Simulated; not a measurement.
# In2Na2, r2SCAN: a self-consistent calculation at fixed positions

Program: an electronic-structure code (development build), plane waves with its own PAW datasets. The cell is strained, with displaced atoms. It was generated, and needn't be a real material.

## Input

Lengths are in Å, energies in eV and positions fractional. Keys for the starting density, mixing and convergence are left out.

```yaml
crystal:
  lattice:
    - [-0.014898, 3.745557, 3.691232]
    - [3.773664, -0.071371, 3.747705]
    - [3.698435, 3.726801, 0.003858]
  atoms:
    - { symbol: In, position: [0.519906, 0.502183, 0.490762] }
    - { symbol: In, position: [0.760066, 0.744484, 0.747299] }
    - { symbol: Na, position: [0.996667, 0.999766, 0.999789] }
    - { symbol: Na, position: [0.249301, 0.242611, 0.247369] }
kpoints:
  mp_grid: { grid: [4, 4, 4], shift: [0.5, 0.5, 0.5] }
magnetization:
  spin_polarized: false
scf:
  occupations: { method: fermi_dirac }
  lower_state_search: "off"
hamiltonian:
  pseudopotentials: { kind: paw }
  xc: r2scan
basis:
  ecutwfc: 500
```

## Result

- Free energy: -14201.8432 eV per cell, -3550.4608 eV per atom (its zero depends on the PAW datasets)
- Energy extrapolated to zero smearing: -14201.8296 eV per cell
- Valence electrons: 44
- k-points at the start of the run: 32
- Spin: not polarised

Electrons near each atom are the smooth valence density's integral over a sphere (radii in Å: In 1.40, Na 1.40). The spheres may overlap, only waves up to 11 Å⁻¹ are summed, and the values aren't ionic charges.

| Atom | Electrons |
|---|---|
| In 1 | 11.39 |
| In 2 | 11.39 |
| Na 3 | 8.26 |
| Na 4 | 8.26 |

Long-wave Fourier components of the smooth valence density, as the integral over the cell of the density times exp(-iG·r), in electrons:

| h k l | d, Å | Re | Im |
|---|---|---|---|
| 0 1 0 | 4.401 | -2.34 | 2.50 |
| 1 0 0 | 4.313 | -1.56 | 3.66 |
| 1 1 1 | 4.292 | -2.87 | -1.33 |
| 0 0 1 | 4.285 | -2.31 | 1.72 |
| 1 0 1 | 3.771 | -0.01 | -0.18 |
| 0 1 1 | 3.742 | 0.02 | -0.49 |
| 1 1 0 | 3.717 | -0.07 | -1.17 |
| 1 -1 0 | 2.688 | 26.1 | -1.55 |
| 0 1 -1 | 2.666 | 26.0 | -0.17 |
| 1 2 1 | 2.658 | 25.9 | 0.40 |
| 2 1 1 | 2.629 | 25.6 | -1.12 |
| 1 1 2 | 2.625 | 25.7 | 0.57 |
| 1 0 -1 | 2.616 | 25.5 | -1.67 |
| 1 -1 1 | 2.296 | 0.53 | 0.20 |

This state isn't known to be the ground state.
